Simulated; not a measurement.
# Sn3O4H3Se, a composed functional: a self-consistent calculation at fixed positions

Program: an electronic-structure code (development build), plane waves with its own PAW datasets. The cell is a known structure type with other elements put in, then strained and with its atoms displaced. It was generated, and needn't be a real material.

## Input

Lengths are in Å, energies in eV and positions fractional. Keys for the starting density, mixing and convergence are left out.

```yaml
crystal:
  lattice:
    - [5.81906, 3.460173, 1.539522]
    - [-5.774645, 3.368432, 1.571988]
    - [-0.057243, -6.831583, 1.562261]
  atoms:
    - { symbol: Sn, position: [0.63165, 0.625447, 0.279475] }
    - { symbol: Sn, position: [0.273117, 0.635188, 0.629754] }
    - { symbol: Sn, position: [0.642493, 0.285319, 0.630708] }
    - { symbol: O, position: [0.17744, 0.173176, 0.961889] }
    - { symbol: O, position: [0.963617, 0.169259, 0.174267] }
    - { symbol: O, position: [0.185763, 0.984375, 0.186663] }
    - { symbol: H, position: [0.360278, 0.496093, 0.837586] }
    - { symbol: H, position: [0.807462, 0.330294, 0.461201] }
    - { symbol: H, position: [0.47419, 0.823102, 0.365279] }
    - { symbol: O, position: [0.649942, 0.635938, 0.636574] }
    - { symbol: Se, position: [0.016183, 0.015801, 0.013032] }
kpoints:
  mp_grid: { grid: [4, 4, 4], shift: [0.5, 0.0, 0.0] }
magnetization:
  spin_polarized: false
scf:
  occupations: { method: methfessel_paxton, width: 0.0477 }
  lower_state_search: "off"
hamiltonian:
  pseudopotentials: { kind: paw }
  xc: { exchange: slater, correlation: none }
basis:
  ecutwfc: 420
```

## Result

- Free energy: -24738.0747 eV per cell, -2248.9159 eV per atom (its zero depends on the PAW datasets)
- Energy extrapolated to zero smearing: -24738.0747 eV per cell
- Valence electrons: 85
- k-points at the start of the run: 32
- Spin: not polarised

Electrons near each atom are the smooth valence density's integral over a sphere (radii in Å: Sn 1.40, O 0.95, H 0.66, Se 1.40). The spheres may overlap, only waves up to 11 Å⁻¹ are summed, and the values aren't ionic charges.

| Atom | Electrons |
|---|---|
| Sn 1 | 12.12 |
| Sn 2 | 12.07 |
| Sn 3 | 12.16 |
| O 4 | 6.04 |
| O 5 | 6.05 |
| O 6 | 6.18 |
| H 7 | 0.57 |
| H 8 | 0.58 |
| H 9 | 0.57 |
| O 10 | 5.69 |
| Se 11 | 20.56 |

Long-wave Fourier components of the smooth valence density, as its integral over the cell times exp(-iG·r), in electrons:

| h k l | d, Å | Re | Im |
|---|---|---|---|
| 1 0 -1 | 5.925 | 24.1 | -2.96 |
| 0 1 -1 | 5.845 | 25.5 | 0.66 |
| 1 -1 0 | 5.796 | 24.0 | -0.04 |
| 0 0 1 | 4.254 | 1.73 | -0.42 |
| 0 1 0 | 4.243 | 2.07 | -0.90 |
| 1 0 0 | 4.237 | 2.93 | 0.18 |
| 1 1 -1 | 3.450 | 20.0 | -14.2 |
| 1 -1 -1 | 3.449 | 21.4 | 15.6 |
| 1 1 -2 | 3.415 | 1.36 | 28.5 |
| 1 -1 1 | 3.411 | 21.3 | -14.3 |
| 2 -1 -1 | 3.386 | 0.66 | -29.0 |
| 1 -2 1 | 3.341 | 1.44 | 27.4 |
| 1 0 -2 | 2.991 | 15.4 | -7.71 |
| 2 0 -1 | 2.973 | 17.3 | 11.7 |

This state isn't known to be the ground state.
